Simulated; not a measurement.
# Rh8, r2SCAN: a self-consistent calculation at fixed positions

Program: an electronic-structure code (development build), plane waves with its own PAW datasets. The cell is strained, with displaced atoms. It was generated, and needn't be a real material.

## Input

Lengths are in Å, energies in eV and positions fractional. Keys for the starting density, mixing and convergence are left out.

```yaml
crystal:
  lattice:
    - [1.856081, 3.662643, 5.542024]
    - [3.670141, -0.022954, 0.02931]
    - [1.797462, 3.670141, -1.8328]
  atoms:
    - { symbol: Rh, position: [0.017798, 0.090817, 0.967436] }
    - { symbol: Rh, position: [0.493102, 0.982641, 0.558893] }
    - { symbol: Rh, position: [0.750748, 0.444576, 0.255671] }
    - { symbol: Rh, position: [0.130297, 0.186497, 0.40325] }
    - { symbol: Rh, position: [0.239887, 0.508743, 0.651949] }
    - { symbol: Rh, position: [0.378384, 0.792851, 0.167469] }
    - { symbol: Rh, position: [0.635697, 0.24186, 0.860159] }
    - { symbol: Rh, position: [0.908094, 0.761918, 0.620552] }
kpoints:
  mp_grid: { grid: [3, 5, 5], shift: [0.0, 0.0, 0.0] }
magnetization:
  spin_polarized: false
scf:
  occupations: { method: tetrahedron }
  lower_state_search: "off"
hamiltonian:
  pseudopotentials: { kind: paw }
  xc: r2scan
basis:
  ecutwfc: 500
```

## Result

- Free energy: -51313.9394 eV per cell, -6414.2424 eV per atom (its zero depends on the PAW datasets)
- Valence electrons: 136
- k-points at the start of the run: 38
- Spin: not polarised

Electrons near each atom are the smooth valence density's integral over a sphere (radii in Å: Rh 1.40). The spheres may overlap, only waves up to 11 Å⁻¹ are summed, and the values aren't ionic charges.

| Atom | Electrons |
|---|---|
| Rh 1 | 17.10 |
| Rh 2 | 16.95 |
| Rh 3 | 16.76 |
| Rh 4 | 17.53 |
| Rh 5 | 17.79 |
| Rh 6 | 17.19 |
| Rh 7 | 16.74 |
| Rh 8 | 17.19 |

Long-wave Fourier components of the smooth valence density, as its integral over the cell times exp(-iG·r), in electrons:

| h k l | d, Å | Re | Im |
|---|---|---|---|
| 1 0 0 | 6.588 | 3.08 | -4.17 |
| 0 0 1 | 4.088 | -12.8 | 5.19 |
| 1 0 1 | 3.679 | -2.46 | 12.4 |
| 0 1 0 | 3.300 | 7.83 | -7.80 |
| 1 0 -1 | 3.299 | 0.48 | 7.10 |
| 2 0 0 | 3.294 | 2.61 | -3.74 |
| 1 1 1 | 3.268 | -10.8 | -16.0 |
| 1 1 0 | 3.234 | 4.78 | -10.7 |
| 0 1 1 | 3.180 | 4.24 | -5.44 |
| 2 0 1 | 2.732 | 8.82 | 7.12 |
| 1 -1 0 | 2.731 | -6.57 | 0.03 |
| 2 1 1 | 2.727 | -4.86 | -4.35 |
| 2 1 0 | 2.622 | -1.46 | 3.98 |
| 1 -1 -1 | 2.580 | -0.47 | -0.98 |

This state isn't known to be the ground state.
